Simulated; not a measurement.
# Pr2Pt4, PBE +U: a self-consistent calculation at fixed positions

Program: an electronic-structure code (development build), plane waves with its own PAW datasets. The cell matches entry 1538203 of the Crystallography Open Database, at 0.999 times its volume per atom.

## Input

Lengths are in Å, energies in eV and positions fractional. Keys for the starting density, mixing and convergence are left out.

```yaml
crystal:
  lattice:
    - [0.0, 3.85347144, 3.85347144]
    - [3.85347144, 0.0, 3.85347144]
    - [3.85347144, 3.85347144, 0.0]
  atoms:
    - { symbol: Pr, position: [0.0, 0.0, 0.0] }
    - { symbol: Pr, position: [0.25, 0.25, 0.25] }
    - { symbol: Pt, position: [0.625, 0.625, 0.625] }
    - { symbol: Pt, position: [0.125, 0.625, 0.625] }
    - { symbol: Pt, position: [0.625, 0.625, 0.125] }
    - { symbol: Pt, position: [0.625, 0.125, 0.625] }
kpoints:
  mp_grid: { grid: [4, 4, 4], shift: [0.0, 0.0, 0.0] }
magnetization:
  spin_polarized: true
scf:
  occupations: { method: methfessel_paxton, width: 0.0508 }
hamiltonian:
  pseudopotentials: { kind: paw }
  xc: pbe
  hubbard:
    projectors: all-electron-ortho-atomic
    sites: [{ species: Pr, l: f, u_eff: 7.38 }]
basis:
  ecutwfc: 420
```

## Result

- Free energy: -63965.6605 eV per cell, -10660.9434 eV per atom (its zero depends on the PAW datasets)
- Energy extrapolated to zero smearing: -63965.6606 eV per cell
- Valence electrons: 98
- k-points at the start of the run: 36 (the crystal's symmetry wasn't imposed)
- Spin: collinear
- Total spin moment of the cell: about 4.7 μB

Electrons near each atom are the smooth valence density's integral over a sphere (radii in Å: Pr 1.40, Pt 1.40). The spheres may overlap, only waves up to 11 Å⁻¹ are summed, and the values aren't ionic charges. The spin moments are the program's own, from other spheres that don't overlap.

| Atom | Electrons | Spin moment, μB |
|---|---|---|
| Pr 1 | 10.47 | 2.13 |
| Pr 2 | 10.47 | 2.13 |
| Pt 3 | 17.12 | 0.01 |
| Pt 4 | 17.12 | 0.01 |
| Pt 5 | 17.12 | 0.01 |
| Pt 6 | 17.12 | 0.01 |

Long-wave Fourier components of the smooth valence density, as its integral over the cell times exp(-iG·r), in electrons:

| h k l | d, Å | Re | Im |
|---|---|---|---|
| 0 0 1 | 4.450 | -11.5 | 11.5 |
| 0 1 0 | 4.450 | -11.5 | 11.5 |
| 1 0 0 | 4.450 | -11.5 | 11.5 |
| 1 1 1 | 4.450 | -11.5 | -11.5 |
| 1 2 1 | 2.725 | 9.46 | 0.00 |
| 2 1 1 | 2.725 | 9.44 | 0.00 |
| 0 1 -1 | 2.725 | 9.46 | 0.00 |
| 1 0 -1 | 2.725 | 9.44 | 0.00 |
| 1 1 2 | 2.725 | 9.44 | 0.00 |
| 1 -1 0 | 2.725 | 9.46 | 0.00 |
| 0 1 2 | 2.324 | 15.0 | 15.0 |
| 0 2 1 | 2.324 | 15.0 | 15.0 |
| 1 0 2 | 2.324 | 15.0 | 15.0 |
| 1 1 -1 | 2.324 | 15.0 | -15.0 |

This state isn't known to be the ground state. An open f shell has many self-consistent states, and a run often ends in a higher one.
